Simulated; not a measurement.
# As2Ag2K4, a composed functional: a self-consistent calculation at fixed positions

Program: an electronic-structure code (development build), plane waves with its own PAW datasets. The cell is a known structure type with other elements put in, then strained and with its atoms displaced. It was generated, and needn't be a real material.

## Input

Lengths are in Å, energies in eV and positions fractional. Keys for the starting density, mixing and convergence are left out.

```yaml
crystal:
  lattice:
    - [5.131813, 3.958054, -0.017101]
    - [5.200685, -4.045895, -0.072533]
    - [0.054477, -0.042968, -6.148019]
  atoms:
    - { symbol: As, position: [0.23619, 0.764997, 0.741135] }
    - { symbol: As, position: [0.753156, 0.269788, 0.238562] }
    - { symbol: Ag, position: [0.510016, 0.518808, 0.9845] }
    - { symbol: Ag, position: [0.523589, 0.505267, 0.513645] }
    - { symbol: K, position: [0.686155, 0.999185, 0.746613] }
    - { symbol: K, position: [0.285068, 0.014711, 0.258123] }
    - { symbol: K, position: [0.958558, 0.704397, 0.262655] }
    - { symbol: K, position: [0.020157, 0.311307, 0.764036] }
kpoints:
  mp_grid: { grid: [2, 2, 2], shift: [0, 0, 0] }
magnetization:
  spin_polarized: false
scf:
  occupations: { method: fermi_dirac }
hamiltonian:
  pseudopotentials: { kind: paw }
  xc: { preset: r2scan0, exx: 0.337 }
basis:
  ecutwfc: 500
```

## Result

The hybrid ran on the mesh above. Its free energy and density were then corrected to a 3×3×3 mesh, by adding the change that an r2SCAN run showed between the two meshes.

- Free energy: -31106.6809 eV per cell, -3888.3351 eV per atom (its zero depends on the PAW datasets)
- Valence electrons: 104
- k-points at the start of the run: 8
- Spin: not polarised

Electrons near each atom are the smooth valence density's integral over a sphere (radii in Å: As 1.40, Ag 1.40, K 1.40). The spheres may overlap, only waves up to 11 Å⁻¹ are summed, and the values aren't ionic charges.

| Atom | Electrons |
|---|---|
| As 1 | 14.03 |
| As 2 | 14.07 |
| Ag 3 | 18.14 |
| Ag 4 | 18.11 |
| K 5 | 7.82 |
| K 6 | 7.82 |
| K 7 | 7.82 |
| K 8 | 7.83 |

Long-wave Fourier components of the smooth valence density, as the integral over the cell of the density times exp(-iG·r), in electrons:

| h k l | d, Å | Re | Im |
|---|---|---|---|
| 0 1 0 | 6.379 | -24.6 | 2.24 |
| 1 0 0 | 6.275 | -22.5 | 4.22 |
| 0 0 1 | 6.147 | -0.27 | 3.15 |
| 1 1 0 | 5.165 | 46.4 | -8.29 |
| 0 1 1 | 4.475 | -14.0 | -1.99 |
| 1 0 -1 | 4.392 | -14.6 | 3.23 |
| 1 0 1 | 4.391 | 14.7 | -2.70 |
| 0 1 -1 | 4.379 | 12.7 | -0.55 |
| 1 -1 0 | 4.001 | 1.04 | -4.97 |
| 1 1 1 | 3.989 | -1.74 | 1.63 |
| 1 1 -1 | 3.921 | 2.30 | -3.26 |
| 1 -1 -1 | 3.375 | 20.3 | 3.54 |
| 1 -1 1 | 3.333 | -20.5 | 3.31 |
| 0 2 0 | 3.189 | 7.91 | 0.47 |

This state isn't known to be the ground state.
